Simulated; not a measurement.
# Cu2, r2SCAN: a self-consistent calculation at fixed positions

Program: an electronic-structure code (development build), plane waves with its own PAW datasets. The system is an isolated atom, molecule or cluster in a periodic box.

## Input

Lengths are in Å, energies in eV and positions fractional. Keys for the starting density, mixing and convergence are left out.

```yaml
crystal:
  lattice:
    - [12.062486, 0.0, 0.0]
    - [0.0, 11.494606, 0.0]
    - [0.0, 0.0, 9.375063]
  atoms:
    - { symbol: Cu, position: [0.629255, 0.690655, 0.211016] }
    - { symbol: Cu, position: [0.614708, 0.44015, 0.270838] }
kpoints:
  mp_grid: { grid: [1, 1, 1], shift: [0.0, 0.0, 0.0] }
magnetization:
  spin_polarized: false
scf:
  occupations: { method: fermi_dirac, width: 0.0295 }
  lower_state_search: "off"
hamiltonian:
  pseudopotentials: { kind: paw }
  xc: r2scan
basis:
  ecutwfc: 500
```

## Result

- Free energy: -13255.8773 eV per cell, -6627.9387 eV per atom (its zero depends on the PAW datasets)
- Energy extrapolated to zero smearing: -13255.8773 eV per cell
- Valence electrons: 38
- k-points at the start of the run: 1
- Spin: not polarised

Electrons near each atom are the smooth valence density's integral over a sphere (radii in Å: Cu 1.40). The spheres may overlap, only waves up to 11 Å⁻¹ are summed, and the values aren't ionic charges.

| Atom | Electrons |
|---|---|
| Cu 1 | 17.92 |
| Cu 2 | 17.92 |

Long-wave Fourier components of the smooth valence density, as its integral over the cell times exp(-iG·r), in electrons:

| h k l | d, Å | Re | Im |
|---|---|---|---|
| 1 0 0 | 12.062 | -26.8 | 25.8 |
| 0 1 0 | 11.495 | -24.2 | 10.6 |
| 0 0 1 | 9.375 | 2.06 | -36.1 |
| 1 1 0 | 8.321 | 9.47 | -22.8 |
| 1 -1 0 | 8.321 | 25.3 | -9.41 |
| 1 0 1 | 7.402 | 23.2 | 27.1 |
| 1 0 -1 | 7.402 | -25.7 | -23.9 |
| 0 1 1 | 7.265 | 10.3 | 28.0 |
| 0 1 -1 | 7.265 | -9.22 | -18.2 |
| 1 1 1 | 6.223 | -25.5 | -12.3 |
| 1 1 -1 | 6.223 | 17.6 | 6.17 |
| 1 -1 1 | 6.223 | -6.27 | -20.4 |
| 1 -1 -1 | 6.223 | 12.1 | 27.6 |
| 2 0 0 | 6.031 | 1.33 | -35.0 |

This state isn't known to be the ground state.
